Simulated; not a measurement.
# Lu2NO7Cr2, PBEsol: a self-consistent calculation at fixed positions

Program: an electronic-structure code (development build), plane waves with its own PAW datasets. The cell is a crystal's, with a point defect. It was generated, and needn't be a real material.

## Input

Lengths are in Å, energies in eV and positions fractional. Keys for the starting density, mixing and convergence are left out.

```yaml
crystal:
  lattice:
    - [-3.687295, 3.52476, 3.245252]
    - [3.687107, -3.419691, 3.125905]
    - [3.724175, 3.456571, -3.126118]
  atoms:
    - { symbol: Lu, position: [0.992941, 0.999395, 0.970445] }
    - { symbol: Lu, position: [0.766653, 0.254903, 0.506898] }
    - { symbol: "N", position: [0.512792, 0.350844, 0.181752] }
    - { symbol: O, position: [0.09391, 0.414217, 0.304791] }
    - { symbol: O, position: [0.179613, 0.368769, 0.837098] }
    - { symbol: O, position: [0.054798, 0.746316, 0.684196] }
    - { symbol: O, position: [0.247415, 0.938109, 0.304067] }
    - { symbol: O, position: [0.667411, 0.449277, 0.783321] }
    - { symbol: O, position: [0.621485, 0.961783, 0.681857] }
    - { symbol: O, position: [0.668728, 0.850972, 0.170871] }
    - { symbol: Cr, position: [0.507825, 0.498224, 0.967635] }
    - { symbol: Cr, position: [0.255843, 0.754859, 0.471034] }
kpoints:
  mp_grid: { grid: [4, 4, 4], shift: [0.0, 0.5, 0.5] }
magnetization:
  spin_polarized: false
scf:
  occupations: { method: fermi_dirac }
  lower_state_search: "off"
hamiltonian:
  pseudopotentials: { kind: paw }
  xc: pbesol
basis:
  ecutwfc: 420
```

## Result

- Free energy: -40233.8510 eV per cell, -3352.8209 eV per atom (its zero depends on the PAW datasets)
- Energy extrapolated to zero smearing: -40233.7534 eV per cell
- Valence electrons: 125
- k-points at the start of the run: 32
- Spin: not polarised

Electrons near each atom are the smooth valence density's integral over a sphere (radii in Å: Lu 1.40, N 1.02, O 0.95, Cr 1.40). The spheres may overlap, only waves up to 11 Å⁻¹ are summed, and the values aren't ionic charges.

| Atom | Electrons |
|---|---|
| Lu 1 | 22.83 |
| Lu 2 | 22.92 |
| N 3 | 4.80 |
| O 4 | 5.66 |
| O 5 | 5.81 |
| O 6 | 5.55 |
| O 7 | 5.73 |
| O 8 | 5.67 |
| O 9 | 5.70 |
| O 10 | 5.61 |
| Cr 11 | 16.16 |
| Cr 12 | 15.53 |

Long-wave Fourier components of the smooth valence density, as its integral over the cell times exp(-iG·r), in electrons:

| h k l | d, Å | Re | Im |
|---|---|---|---|
| 0 0 1 | 5.107 | -0.05 | 5.99 |
| 1 -1 0 | 5.055 | -1.51 | 1.97 |
| 1 0 -1 | 4.831 | 11.9 | -9.47 |
| 0 1 0 | 4.829 | 6.39 | -8.29 |
| 1 0 0 | 4.785 | 9.46 | 9.29 |
| 0 1 -1 | 4.627 | 2.98 | 8.00 |
| 1 -1 -1 | 3.705 | 61.9 | -4.04 |
| 1 -1 1 | 3.489 | 64.2 | 5.90 |
| 1 1 -1 | 3.184 | 4.30 | -2.47 |
| 0 1 1 | 2.939 | 5.89 | 2.26 |
| 2 -1 -1 | 2.920 | -0.40 | -0.01 |
| 1 0 -2 | 2.902 | -5.36 | 0.69 |
| 1 -2 0 | 2.882 | 0.06 | -1.48 |
| 1 0 1 | 2.872 | -4.27 | -1.31 |

This state isn't known to be the ground state.
